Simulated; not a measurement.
# TlBr, PBE with spin-orbit coupling: a self-consistent calculation at fixed positions

Program: an electronic-structure code (development build), plane waves with its own PAW datasets. The cell matches entry 9008793 of the Crystallography Open Database, at 1.002 times its volume per atom.

## Input

Lengths are in Å, energies in eV and positions fractional. Keys for the starting density, mixing and convergence are left out.

```yaml
crystal:
  lattice:
    - [3.972836, 0.0, 0.0]
    - [0.0, 3.972836, 0.0]
    - [0.0, 0.0, 3.972836]
  atoms:
    - { symbol: Tl, position: [0.0, 0.0, 0.0] }
    - { symbol: Br, position: [0.5, 0.5, 0.5] }
kpoints:
  mp_grid: { grid: [5, 5, 5], shift: [0.0, 0.0, 0.0] }
magnetization:
  noncollinear: true
  spin_orbit: true
scf:
  occupations: { method: fermi_dirac }
hamiltonian:
  pseudopotentials: { kind: paw_fr }
  xc: pbe
basis:
  ecutwfc: 420
```

## Result

- Free energy: -14265.0179 eV per cell, -7132.5089 eV per atom (its zero depends on the PAW datasets)
- Energy extrapolated to zero smearing: -14265.0179 eV per cell
- Valence electrons: 20
- k-points at the start of the run: 10
- Spin: spinor wavefunctions, with every site's spin moment under 0.01 μB

Electrons near each atom are the smooth valence density's integral over a sphere (radii in Å: Tl 1.40, Br 1.40). The spheres may overlap, only waves up to 11 Å⁻¹ are summed, and the values aren't ionic charges.

| Atom | Electrons |
|---|---|
| Tl 1 | 11.12 |
| Br 2 | 6.03 |

Long-wave Fourier components of the smooth valence density, as its integral over the cell times exp(-iG·r), in electrons:

| h k l | d, Å | Re | Im |
|---|---|---|---|
| 0 0 1 | 3.973 | 4.47 | 0.00 |
| 0 1 0 | 3.973 | 4.47 | 0.00 |
| 1 0 0 | 3.973 | 4.47 | 0.00 |
| 0 1 1 | 2.809 | 8.94 | 0.00 |
| 0 1 -1 | 2.809 | 8.94 | 0.00 |
| 1 0 1 | 2.809 | 8.94 | 0.00 |
| 1 0 -1 | 2.809 | 8.94 | 0.00 |
| 1 1 0 | 2.809 | 8.94 | 0.00 |
| 1 -1 0 | 2.809 | 8.94 | 0.00 |
| 1 1 1 | 2.294 | 3.53 | 0.00 |
| 1 1 -1 | 2.294 | 3.53 | 0.00 |
| 1 -1 1 | 2.294 | 3.53 | 0.00 |
| 1 -1 -1 | 2.294 | 3.53 | 0.00 |
| 0 0 2 | 1.986 | 4.48 | 0.00 |

This state isn't known to be the ground state.
